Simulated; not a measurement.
# NF3, BLYP: a self-consistent calculation at fixed positions

Program: an electronic-structure code (development build), plane waves with its own PAW datasets. The system is an isolated atom, molecule or cluster in a periodic box.

## Input

Lengths are in Å, energies in eV and positions fractional. Keys for the starting density, mixing and convergence are left out.

```yaml
crystal:
  lattice:
    - [9.958708, 0.0, 0.0]
    - [0.0, 10.194901, 0.0]
    - [0.0, 0.0, 9.028477]
  atoms:
    - { symbol: "N", position: [0.535084146, 0.50720766, 0.546635469] }
    - { symbol: F, position: [0.588983742, 0.401493969, 0.494688969] }
    - { symbol: F, position: [0.411016258, 0.490178518, 0.537898047] }
    - { symbol: F, position: [0.568107903, 0.598506031, 0.453364531] }
kpoints:
  mp_grid: { grid: [1, 1, 1], shift: [0.0, 0.0, 0.0] }
magnetization:
  spin_polarized: false
scf:
  occupations: { method: fixed }
  lower_state_search: "off"
hamiltonian:
  pseudopotentials: { kind: paw }
  xc: blyp
basis:
  ecutwfc: 420
```

## Result

- Free energy: -2810.0851 eV per cell, -702.5213 eV per atom (its zero depends on the PAW datasets)
- Valence electrons: 26
- k-points at the start of the run: 1
- Spin: not polarised

Electrons near each atom are the smooth valence density's integral over a sphere (radii in Å: N 1.02, F 0.96). The spheres may overlap, only waves up to 11 Å⁻¹ are summed, and the values aren't ionic charges.

| Atom | Electrons |
|---|---|
| N 1 | 6.65 |
| F 2 | 6.93 |
| F 3 | 6.99 |
| F 4 | 6.91 |

Long-wave Fourier components of the smooth valence density, as its integral over the cell times exp(-iG·r), in electrons:

| h k l | d, Å | Re | Im |
|---|---|---|---|
| 0 1 0 | 10.195 | -22.7 | -0.20 |
| 1 0 0 | 9.959 | -22.4 | 3.91 |
| 0 0 1 | 9.028 | -24.3 | 0.79 |
| 1 1 0 | 7.124 | 19.7 | -2.72 |
| 1 -1 0 | 7.124 | 19.4 | -2.52 |
| 0 1 1 | 6.759 | 22.2 | -0.78 |
| 0 1 -1 | 6.759 | 20.2 | 1.51 |
| 1 0 1 | 6.689 | 22.3 | -4.36 |
| 1 0 -1 | 6.689 | 19.5 | -2.99 |
| 1 1 1 | 5.593 | -20.6 | 3.72 |
| 1 1 -1 | 5.593 | -16.4 | 1.09 |
| 1 -1 1 | 5.593 | -18.3 | 3.19 |
| 1 -1 -1 | 5.593 | -17.6 | 1.83 |
| 0 2 0 | 5.098 | 14.5 | 0.38 |

This state isn't known to be the ground state.
